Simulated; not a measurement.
# Pd4Lu4Pb2, a composed functional: a self-consistent calculation at fixed positions

Program: an electronic-structure code (development build), plane waves with its own PAW datasets. The cell is strained, with displaced atoms. It was generated, and needn't be a real material.

## Input

Lengths are in Å, energies in eV and positions fractional. Keys for the starting density, mixing and convergence are left out.

```yaml
crystal:
  lattice:
    - [7.99866, 0.097028, -0.044784]
    - [0.097028, 7.606362, 0.006589]
    - [-0.020723, 0.003049, 3.615535]
  atoms:
    - { symbol: Pd, position: [0.372403, 0.863513, 0.004565] }
    - { symbol: Pd, position: [0.134488, 0.368692, 0.998609] }
    - { symbol: Pd, position: [0.631565, 0.115653, 0.008592] }
    - { symbol: Pd, position: [0.879208, 0.617833, 0.004823] }
    - { symbol: Lu, position: [0.17045, 0.667591, 0.480088] }
    - { symbol: Lu, position: [0.339654, 0.167405, 0.518608] }
    - { symbol: Lu, position: [0.837757, 0.333018, 0.506088] }
    - { symbol: Lu, position: [0.670686, 0.830692, 0.51024] }
    - { symbol: Pb, position: [0.006777, 0.003511, 0.976824] }
    - { symbol: Pb, position: [0.499639, 0.512761, 0.003489] }
kpoints:
  mp_grid: { grid: [3, 3, 5], shift: [0.0, 0.0, 0.5] }
magnetization:
  spin_polarized: false
scf:
  occupations: { method: fermi_dirac }
  lower_state_search: "off"
hamiltonian:
  pseudopotentials: { kind: paw }
  xc:
    exchange: { pbe: { weight: 1.0, kappa: 0.693, mu: 0.1557 } }
    correlation: pbesol
basis:
  ecutwfc: 420
```

## Result

- Free energy: -109975.7117 eV per cell, -10997.5712 eV per atom (its zero depends on the PAW datasets)
- Energy extrapolated to zero smearing: -109975.6300 eV per cell
- Valence electrons: 200
- k-points at the start of the run: 23
- Spin: not polarised

Electrons near each atom are the smooth valence density's integral over a sphere (radii in Å: Pd 1.40, Lu 1.40, Pb 1.40). The spheres may overlap, only waves up to 11 Å⁻¹ are summed, and the values aren't ionic charges.

| Atom | Electrons |
|---|---|
| Pd 1 | 17.39 |
| Pd 2 | 17.39 |
| Pd 3 | 17.36 |
| Pd 4 | 17.38 |
| Lu 5 | 22.88 |
| Lu 6 | 22.86 |
| Lu 7 | 22.86 |
| Lu 8 | 22.87 |
| Pb 9 | 12.09 |
| Pb 10 | 12.10 |

Long-wave Fourier components of the smooth valence density, as its integral over the cell times exp(-iG·r), in electrons:

| h k l | d, Å | Re | Im |
|---|---|---|---|
| 1 0 0 | 7.996 | 0.06 | -1.13 |
| 0 1 0 | 7.605 | -0.48 | 1.44 |
| 1 1 0 | 5.580 | -29.5 | -0.99 |
| 1 -1 0 | 5.443 | -29.9 | 3.31 |
| 2 0 0 | 3.998 | -22.1 | 1.59 |
| 0 2 0 | 3.802 | -21.3 | -2.09 |
| 0 0 1 | 3.615 | -4.43 | 1.50 |
| 2 1 0 | 3.576 | 19.4 | -3.48 |
| 2 -1 0 | 3.503 | -19.8 | -1.70 |
| 1 2 0 | 3.467 | -17.0 | 5.13 |
| 1 -2 0 | 3.401 | 18.5 | 1.61 |
| 1 0 -1 | 3.308 | 1.45 | -0.71 |
| 1 0 1 | 3.280 | -0.91 | -1.74 |
| 0 1 1 | 3.268 | 3.52 | 3.96 |

This state isn't known to be the ground state.
